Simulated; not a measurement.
# Hg5Ba, PBE: a self-consistent calculation at fixed positions

Program: an electronic-structure code (development build), plane waves with its own PAW datasets. The cell is a known structure type with other elements put in, then strained and with its atoms displaced. It was generated, and needn't be a real material.

## Input

Lengths are in Å, energies in eV and positions fractional. Keys for the starting density, mixing and convergence are left out.

```yaml
crystal:
  lattice:
    - [5.981773, -0.00144, 0.0408]
    - [-2.992134, 5.330082, -0.025517]
    - [0.032249, -0.00467, 4.825366]
  atoms:
    - { symbol: Hg, position: [0.391541, 0.73914, 0.964763] }
    - { symbol: Hg, position: [0.705924, 0.320218, 0.015164] }
    - { symbol: Hg, position: [0.571289, 0.999916, 0.510553] }
    - { symbol: Hg, position: [0.515558, 0.50292, 0.567353] }
    - { symbol: Hg, position: [0.996673, 0.52548, 0.512374] }
    - { symbol: Ba, position: [0.054637, 0.025188, 0.014358] }
kpoints:
  mp_grid: { grid: [4, 4, 4], shift: [0.5, 0.5, 0.0] }
magnetization:
  spin_polarized: false
scf:
  occupations: { method: methfessel_paxton, width: 0.1541 }
  lower_state_search: "off"
hamiltonian:
  pseudopotentials: { kind: paw }
  xc: pbe
basis:
  ecutwfc: 420
```

## Result

- Free energy: -75017.1487 eV per cell, -12502.8581 eV per atom (its zero depends on the PAW datasets)
- Energy extrapolated to zero smearing: -75017.1484 eV per cell
- Valence electrons: 110
- k-points at the start of the run: 32
- Spin: not polarised

Electrons near each atom are the smooth valence density's integral over a sphere (radii in Å: Hg 1.40, Ba 1.40). The spheres may overlap, only waves up to 11 Å⁻¹ are summed, and the values aren't ionic charges.

| Atom | Electrons |
|---|---|
| Hg 1 | 18.73 |
| Hg 2 | 18.67 |
| Hg 3 | 18.70 |
| Hg 4 | 18.66 |
| Hg 5 | 18.64 |
| Ba 6 | 7.37 |

Long-wave Fourier components of the smooth valence density, as its integral over the cell times exp(-iG·r), in electrons:

| h k l | d, Å | Re | Im |
|---|---|---|---|
| 0 1 0 | 5.329 | -18.6 | 3.57 |
| 1 -1 0 | 5.217 | -31.0 | 4.43 |
| 1 0 0 | 5.215 | -26.7 | 12.7 |
| 0 0 1 | 4.825 | -9.19 | 10.6 |
| 0 1 -1 | 3.580 | 14.9 | 3.83 |
| 0 1 1 | 3.573 | 5.52 | -8.17 |
| 1 -1 1 | 3.565 | -3.72 | 1.34 |
| 1 0 1 | 3.561 | 3.17 | -12.3 |
| 1 0 -1 | 3.523 | -1.10 | 3.61 |
| 1 -1 -1 | 3.520 | 2.69 | -4.04 |
| 1 -2 0 | 3.055 | 13.8 | 12.0 |
| 1 1 0 | 3.054 | 12.8 | -7.17 |
| 2 -1 0 | 2.991 | 8.56 | -21.9 |
| 0 2 0 | 2.665 | 17.3 | 2.37 |

This state isn't known to be the ground state.
